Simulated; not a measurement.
# Bi3Sr, PBE: a self-consistent calculation at fixed positions

Program: an electronic-structure code (development build), plane waves with its own PAW datasets. The cell is a known structure type with other elements put in, then strained and with its atoms displaced. It was generated, and needn't be a real material.

## Input

Lengths are in Å, energies in eV and positions fractional. Keys for the starting density, mixing and convergence are left out.

```yaml
crystal:
  lattice:
    - [4.969876, 0.08449, 0.121945]
    - [0.08449, 4.744856, 0.02079]
    - [0.121945, 0.02079, 4.954614]
  atoms:
    - { symbol: Bi, position: [0.007132, 0.509787, 0.514006] }
    - { symbol: Bi, position: [0.512074, 0.00175, 0.503545] }
    - { symbol: Bi, position: [0.50278, 0.500497, 0.005163] }
    - { symbol: Sr, position: [0.993368, 0.986709, 0.004594] }
kpoints:
  mp_grid: { grid: [4, 4, 4], shift: [0.0, 0.5, 0.0] }
magnetization:
  spin_polarized: false
scf:
  occupations: { method: fermi_dirac }
  lower_state_search: "off"
hamiltonian:
  pseudopotentials: { kind: paw }
  xc: pbe
basis:
  ecutwfc: 420
```

## Result

- Free energy: -40735.3813 eV per cell, -10183.8453 eV per atom (its zero depends on the PAW datasets)
- Energy extrapolated to zero smearing: -40735.3497 eV per cell
- Valence electrons: 55
- k-points at the start of the run: 32
- Spin: not polarised

Electrons near each atom are the smooth valence density's integral over a sphere (radii in Å: Bi 1.40, Sr 1.40). The spheres may overlap, only waves up to 11 Å⁻¹ are summed, and the values aren't ionic charges.

| Atom | Electrons |
|---|---|
| Bi 1 | 12.87 |
| Bi 2 | 12.84 |
| Bi 3 | 12.86 |
| Sr 4 | 8.12 |

Long-wave Fourier components of the smooth valence density, as its integral over the cell times exp(-iG·r), in electrons:

| h k l | d, Å | Re | Im |
|---|---|---|---|
| 1 0 0 | 4.963 | -4.38 | 0.86 |
| 0 0 1 | 4.950 | -4.36 | 0.69 |
| 0 1 0 | 4.743 | -4.38 | 1.19 |
| 1 0 1 | 3.594 | -3.77 | 0.87 |
| 1 1 0 | 3.490 | -3.70 | 2.26 |
| 0 1 1 | 3.437 | -3.82 | -0.42 |
| 1 0 -1 | 3.422 | -3.75 | -0.63 |
| 0 1 -1 | 3.412 | -3.75 | 0.47 |
| 1 -1 0 | 3.371 | -3.69 | 0.08 |
| 1 1 1 | 2.907 | 27.0 | -2.27 |
| 1 -1 1 | 2.824 | 26.2 | -1.80 |
| 1 1 -1 | 2.800 | 26.0 | 0.14 |
| 1 -1 -1 | 2.751 | 25.4 | 0.52 |
| 2 0 0 | 2.482 | 22.1 | -1.42 |

This state isn't known to be the ground state.
